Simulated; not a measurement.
# Ba4As4Mn2, PBE: a self-consistent calculation at fixed positions

Program: an electronic-structure code (development build), plane waves with its own PAW datasets. The cell is a known structure type with other elements put in, then strained and with its atoms displaced. It was generated, and needn't be a real material.

## Input

Lengths are in Å, energies in eV and positions fractional. Keys for the starting density, mixing and convergence are left out.

```yaml
crystal:
  lattice:
    - [0.166471, -0.024455, 6.579436]
    - [6.528836, -3.648013, 3.47308]
    - [6.336334, 3.597303, -3.13207]
  atoms:
    - { symbol: Ba, position: [0.331463, 0.048181, 0.661549] }
    - { symbol: Ba, position: [0.701409, 0.949962, 0.338758] }
    - { symbol: Ba, position: [0.172917, 0.656826, 0.030643] }
    - { symbol: Ba, position: [0.7981, 0.33432, 0.948527] }
    - { symbol: As, position: [0.331038, 0.804943, 0.404904] }
    - { symbol: As, position: [0.678216, 0.198596, 0.582006] }
    - { symbol: As, position: [0.194228, 0.409517, 0.800303] }
    - { symbol: As, position: [0.821866, 0.579807, 0.207919] }
    - { symbol: Mn, position: [0.240674, 0.498066, 0.505023] }
    - { symbol: Mn, position: [0.732707, 0.509128, 0.510532] }
kpoints:
  mp_grid: { grid: [4, 3, 3], shift: [0.0, 0.5, 0.5] }
magnetization:
  spin_polarized: false
scf:
  occupations: { method: fermi_dirac }
  lower_state_search: "off"
hamiltonian:
  pseudopotentials: { kind: paw }
  xc: pbe
basis:
  ecutwfc: 420
```

## Result

- Free energy: -51025.6985 eV per cell, -5102.5698 eV per atom (its zero depends on the PAW datasets)
- Energy extrapolated to zero smearing: -51025.4755 eV per cell
- Valence electrons: 130
- k-points at the start of the run: 19
- Spin: not polarised

Electrons near each atom are the smooth valence density's integral over a sphere (radii in Å: Ba 1.40, As 1.40, Mn 1.40). The spheres may overlap, only waves up to 11 Å⁻¹ are summed, and the values aren't ionic charges.

| Atom | Electrons |
|---|---|
| Ba 1 | 7.39 |
| Ba 2 | 7.40 |
| Ba 3 | 7.38 |
| Ba 4 | 7.39 |
| As 5 | 14.13 |
| As 6 | 14.06 |
| As 7 | 14.13 |
| As 8 | 14.05 |
| Mn 9 | 14.39 |
| Mn 10 | 14.42 |

Long-wave Fourier components of the smooth valence density, as its integral over the cell times exp(-iG·r), in electrons:

| h k l | d, Å | Re | Im |
|---|---|---|---|
| 0 1 1 | 6.426 | 31.9 | -2.15 |
| 0 1 0 | 6.315 | -35.5 | -0.44 |
| 0 0 1 | 6.276 | -36.2 | 1.14 |
| 1 1 0 | 5.979 | -4.62 | 1.55 |
| 1 0 -1 | 5.733 | 4.07 | 0.10 |
| 1 1 -1 | 4.878 | 4.15 | 1.02 |
| 1 0 0 | 4.844 | -2.64 | 0.76 |
| 1 2 0 | 3.969 | 27.2 | -1.37 |
| 1 1 1 | 3.931 | -23.2 | 1.24 |
| 1 -1 -1 | 3.808 | 21.2 | -1.78 |
| 1 0 -2 | 3.807 | -26.2 | 0.97 |
| 0 2 1 | 3.696 | -21.8 | 1.28 |
| 1 2 1 | 3.677 | -5.85 | -2.58 |
| 0 1 2 | 3.673 | -22.8 | 1.20 |

This state isn't known to be the ground state.
